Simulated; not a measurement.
# I4, PBEsol: a self-consistent calculation at fixed positions

Program: an electronic-structure code (development build), plane waves with its own PAW datasets. The cell is a known structure type with other elements put in, at an estimated volume, with no exact symmetry. It was generated, and needn't be a real material.

## Input

Lengths are in Å, energies in eV and positions fractional. Keys for the starting density, mixing and convergence are left out.

```yaml
crystal:
  lattice:
    - [3.7176222, 2.3766845, 0.01180188]
    - [3.73642696, -2.40537842, 0.0078076]
    - [-0.0268469, -0.00834442, -10.41765726]
  atoms:
    - { symbol: I, position: [0.179715, 0.862236, 0.846039] }
    - { symbol: I, position: [0.275459, 0.660157, 0.373178] }
    - { symbol: I, position: [0.779225, 0.231638, 0.143343] }
    - { symbol: I, position: [0.655278, 0.3435, 0.606045] }
kpoints:
  mp_grid: { grid: [5, 5, 2], shift: [0.5, 0.5, 0.0] }
magnetization:
  spin_polarized: false
scf:
  occupations: { method: fermi_dirac }
  lower_state_search: "off"
hamiltonian:
  pseudopotentials: { kind: paw }
  xc: pbesol
basis:
  ecutwfc: 420
```

## Result

- Free energy: -29728.1780 eV per cell, -7432.0445 eV per atom (its zero depends on the PAW datasets)
- Energy extrapolated to zero smearing: -29728.1380 eV per cell
- Valence electrons: 68
- k-points at the start of the run: 26
- Spin: not polarised

Electrons near each atom are the smooth valence density's integral over a sphere (radii in Å: I 1.40). The spheres may overlap, only waves up to 11 Å⁻¹ are summed, and the values aren't ionic charges.

| Atom | Electrons |
|---|---|
| I 1 | 14.89 |
| I 2 | 14.89 |
| I 3 | 14.89 |
| I 4 | 14.90 |

Long-wave Fourier components of the smooth valence density, as its integral over the cell times exp(-iG·r), in electrons:

| h k l | d, Å | Re | Im |
|---|---|---|---|
| 0 0 1 | 10.418 | -4.72 | -0.91 |
| 0 0 2 | 5.209 | -5.18 | -0.16 |
| 0 1 0 | 4.039 | -3.99 | -2.74 |
| 1 0 0 | 4.011 | -1.34 | -0.99 |
| 0 1 -1 | 3.768 | 18.3 | -7.16 |
| 0 1 1 | 3.764 | 11.3 | 4.31 |
| 1 0 -1 | 3.748 | 7.14 | 1.89 |
| 1 0 1 | 3.738 | 14.3 | 1.33 |
| 1 1 0 | 3.727 | 45.4 | 0.83 |
| 1 1 -1 | 3.515 | -7.83 | -4.99 |
| 1 1 1 | 3.503 | 1.97 | -5.57 |
| 0 0 3 | 3.473 | -8.33 | 0.45 |
| 0 1 -2 | 3.194 | 31.3 | -8.02 |
| 0 1 2 | 3.190 | -39.3 | 2.54 |

This state isn't known to be the ground state.
